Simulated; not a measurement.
# Na2C4Ag2N4, a composed functional: a self-consistent calculation at fixed positions

Program: an electronic-structure code (development build), plane waves with its own PAW datasets. The cell is disordered. It was generated, and needn't be a real material.

## Input

Lengths are in Å, energies in eV and positions fractional. Keys for the starting density, mixing and convergence are left out.

```yaml
crystal:
  lattice:
    - [5.635056, -1.444701, -0.655008]
    - [-0.759514, 5.795654, 0.039664]
    - [-0.193924, -0.050441, 6.730808]
  atoms:
    - { symbol: Na, position: [0.895785, 0.591173, 0.132859] }
    - { symbol: Na, position: [0.87189, 0.646276, 0.628608] }
    - { symbol: C, position: [0.381684, 0.738948, 0.681639] }
    - { symbol: C, position: [0.420229, 0.723896, 0.031083] }
    - { symbol: C, position: [0.045223, 0.092091, 0.264464] }
    - { symbol: C, position: [0.456958, 0.240572, 0.430265] }
    - { symbol: Ag, position: [0.78589, 0.074512, 0.884333] }
    - { symbol: Ag, position: [0.374141, 0.313338, 0.820774] }
    - { symbol: "N", position: [0.680033, 0.865445, 0.317422] }
    - { symbol: "N", position: [0.307244, 0.014776, 0.112071] }
    - { symbol: "N", position: [0.334517, 0.848725, 0.38356] }
    - { symbol: "N", position: [0.12746, 0.382205, 0.486217] }
kpoints:
  mp_grid: { grid: [4, 4, 3], shift: [0.5, 0.5, 0.0] }
magnetization:
  spin_polarized: false
scf:
  occupations: { method: fermi_dirac }
  lower_state_search: "off"
hamiltonian:
  pseudopotentials: { kind: paw }
  xc: { exchange: pbe, correlation: lyp }
basis:
  ecutwfc: 420
```

## Result

- Free energy: -20659.8053 eV per cell, -1721.6504 eV per atom (its zero depends on the PAW datasets)
- Energy extrapolated to zero smearing: -20659.6861 eV per cell
- Valence electrons: 92
- k-points at the start of the run: 24
- Spin: not polarised

Electrons near each atom are the smooth valence density's integral over a sphere (radii in Å: Na 1.40, C 1.06, Ag 1.40, N 1.02). The spheres may overlap, only waves up to 11 Å⁻¹ are summed, and the values aren't ionic charges.

| Atom | Electrons |
|---|---|
| Na 1 | 8.18 |
| Na 2 | 8.19 |
| C 3 | 3.05 |
| C 4 | 3.02 |
| C 5 | 3.02 |
| C 6 | 2.95 |
| Ag 7 | 17.81 |
| Ag 8 | 17.81 |
| N 9 | 4.24 |
| N 10 | 4.27 |
| N 11 | 4.23 |
| N 12 | 4.23 |

Long-wave Fourier components of the smooth valence density, as its integral over the cell times exp(-iG·r), in electrons:

| h k l | d, Å | Re | Im |
|---|---|---|---|
| 0 0 1 | 6.661 | 12.2 | 13.7 |
| 0 1 0 | 5.422 | 5.67 | -7.19 |
| 1 0 0 | 5.378 | -4.17 | 2.12 |
| 1 -1 0 | 4.825 | 6.44 | 1.83 |
| 1 0 -1 | 4.522 | -0.93 | 14.9 |
| 0 1 -1 | 4.316 | -6.47 | -5.63 |
| 0 1 1 | 4.102 | 24.3 | -13.0 |
| 1 -1 -1 | 4.076 | 6.94 | -5.39 |
| 1 0 1 | 3.913 | -4.41 | -0.59 |
| 1 -1 1 | 3.758 | -3.74 | 14.5 |
| 0 0 2 | 3.330 | -5.94 | 12.8 |
| 1 1 0 | 3.258 | -12.9 | 14.8 |
| 1 1 -1 | 3.076 | 28.7 | 3.76 |
| 1 0 -2 | 3.038 | 3.52 | 16.2 |

This state isn't known to be the ground state.
